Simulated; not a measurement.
# Tl4Zn2Sn8, r2SCAN: a self-consistent calculation at fixed positions

Program: an electronic-structure code (development build), plane waves with its own PAW datasets. The cell is a known structure type with other elements put in, at an estimated volume. It was generated, and needn't be a real material.

## Input

Lengths are in Å, energies in eV and positions fractional. Keys for the starting density, mixing and convergence are left out.

```yaml
crystal:
  lattice:
    - [6.774814, 0.0, 0.0]
    - [0.0, 7.048955, 0.0]
    - [2.538994, 0.0, 7.83726]
  atoms:
    - { symbol: Tl, position: [0.25638, 0.52333, 0.43317] }
    - { symbol: Tl, position: [0.74362, 0.02333, 0.56683] }
    - { symbol: Zn, position: [0.7813, 0.4725, 0.7976] }
    - { symbol: Zn, position: [0.2187, 0.9725, 0.2024] }
    - { symbol: Sn, position: [0.0182, 0.2464, 0.2562] }
    - { symbol: Sn, position: [0.9818, 0.7464, 0.7438] }
    - { symbol: Sn, position: [0.035, 0.2356, 0.7275] }
    - { symbol: Sn, position: [0.965, 0.7356, 0.2725] }
    - { symbol: Tl, position: [0.2269, 0.5125, 0.94563] }
    - { symbol: Tl, position: [0.7731, 0.0125, 0.05437] }
    - { symbol: Sn, position: [0.5837, 0.4523, 0.6199] }
    - { symbol: Sn, position: [0.4163, 0.9523, 0.3801] }
    - { symbol: Sn, position: [0.5953, 0.4447, 0.0832] }
    - { symbol: Sn, position: [0.4047, 0.9447, 0.9168] }
kpoints:
  mp_grid: { grid: [3, 3, 3], shift: [0.5, 0.0, 0.0] }
magnetization:
  spin_polarized: false
scf:
  occupations: { method: gaussian, width: 0.02 }
  lower_state_search: "off"
hamiltonian:
  pseudopotentials: { kind: paw }
  xc: r2scan
basis:
  ecutwfc: 500
```

## Result

- Free energy: -100785.8244 eV per cell, -7198.9875 eV per atom (its zero depends on the PAW datasets)
- Energy extrapolated to zero smearing: -100785.8235 eV per cell
- Valence electrons: 188
- k-points at the start of the run: 10
- Spin: not polarised

Electrons near each atom are the smooth valence density's integral over a sphere (radii in Å: Tl 1.40, Zn 1.40, Sn 1.40). The spheres may overlap, only waves up to 11 Å⁻¹ are summed, and the values aren't ionic charges.

| Atom | Electrons |
|---|---|
| Tl 1 | 11.34 |
| Tl 2 | 11.34 |
| Zn 3 | 12.18 |
| Zn 4 | 12.18 |
| Sn 5 | 12.26 |
| Sn 6 | 12.26 |
| Sn 7 | 12.26 |
| Sn 8 | 12.26 |
| Tl 9 | 11.34 |
| Tl 10 | 11.34 |
| Sn 11 | 12.25 |
| Sn 12 | 12.25 |
| Sn 13 | 12.22 |
| Sn 14 | 12.22 |

Long-wave Fourier components of the smooth valence density, as its integral over the cell times exp(-iG·r), in electrons:

| h k l | d, Å | Re | Im |
|---|---|---|---|
| 0 0 1 | 7.837 | 6.21 | 0.00 |
| 1 0 0 | 6.445 | 13.4 | 0.00 |
| 1 0 1 | 5.960 | -22.1 | 0.00 |
| 0 1 1 | 5.241 | 4.57 | -21.0 |
| 0 1 -1 | 5.241 | -4.57 | 21.0 |
| 1 1 0 | 4.756 | 8.04 | -3.45 |
| 1 -1 0 | 4.756 | -8.04 | -3.45 |
| 1 1 1 | 4.551 | 0.99 | -7.31 |
| 1 -1 1 | 4.551 | -0.99 | -7.31 |
| 1 0 -1 | 4.362 | 18.2 | 0.00 |
| 1 0 2 | 3.929 | -17.1 | 0.00 |
| 0 0 2 | 3.919 | -18.2 | 0.00 |
| 1 1 -1 | 3.709 | 2.43 | -7.01 |
| 1 -1 -1 | 3.709 | -2.43 | -7.01 |

This state isn't known to be the ground state.
